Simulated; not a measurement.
# YSO, a composed functional: a self-consistent calculation at fixed positions

Program: an electronic-structure code (development build), plane waves with its own PAW datasets. The system is an isolated atom, molecule or cluster in a periodic box.

## Input

Lengths are in Å, energies in eV and positions fractional. Keys for the starting density, mixing and convergence are left out.

```yaml
crystal:
  lattice:
    - [15.291118, 0.0, 0.0]
    - [0.0, 12.615259, 0.0]
    - [0.0, 0.0, 12.80316]
  atoms:
    - { symbol: "Y", position: [0.490843171, 0.454134297, 0.447469386] }
    - { symbol: S, position: [0.37466339, 0.523807102, 0.552530614] }
    - { symbol: O, position: [0.62533661, 0.545865703, 0.481844196] }
kpoints:
  mp_grid: { grid: [1, 1, 1], shift: [0.0, 0.0, 0.0] }
magnetization:
  spin_polarized: true
scf:
  occupations: { method: gaussian, width: 0.1027 }
hamiltonian:
  pseudopotentials: { kind: paw }
  xc: { exchange: rpw86, correlation: vwn5 }
basis:
  ecutwfc: 420
```

## Result

- Free energy: -5444.3912 eV per cell, -1814.7971 eV per atom (its zero depends on the PAW datasets)
- Energy extrapolated to zero smearing: -5444.3912 eV per cell
- Valence electrons: 23
- k-points at the start of the run: 1
- Spin: collinear
- Total spin moment of the cell: about 1.0 μB

Electrons near each atom are the smooth valence density's integral over a sphere (radii in Å: Y 1.40, S 1.32, O 0.95). The spheres may overlap, only waves up to 11 Å⁻¹ are summed, and the values aren't ionic charges. The spin moments are the program's own, from other spheres that don't overlap.

| Atom | Electrons | Spin moment, μB |
|---|---|---|
| Y 1 | 8.87 | -0.03 |
| S 2 | 5.20 | 0.12 |
| O 3 | 5.30 | 0.77 |

Long-wave Fourier components of the smooth valence density, as its integral over the cell times exp(-iG·r), in electrons:

| h k l | d, Å | Re | Im |
|---|---|---|---|
| 1 0 0 | 15.291 | -18.6 | -0.48 |
| 0 0 1 | 12.803 | -21.3 | -1.73 |
| 0 1 0 | 12.615 | -21.4 | 0.10 |
| 1 0 1 | 9.816 | 18.9 | 2.18 |
| 1 0 -1 | 9.816 | 15.5 | -1.91 |
| 1 1 0 | 9.731 | 16.5 | 1.10 |
| 1 -1 0 | 9.731 | 18.1 | -0.21 |
| 0 1 1 | 8.986 | 19.0 | 1.39 |
| 0 1 -1 | 8.986 | 20.7 | -1.77 |
| 1 1 1 | 7.747 | -15.9 | -2.17 |
| 1 1 -1 | 7.747 | -14.4 | 0.86 |
| 1 -1 1 | 7.747 | -19.2 | -1.83 |
| 1 -1 -1 | 7.747 | -14.4 | 2.65 |
| 2 0 0 | 7.646 | 8.68 | 0.60 |

This state isn't known to be the ground state.
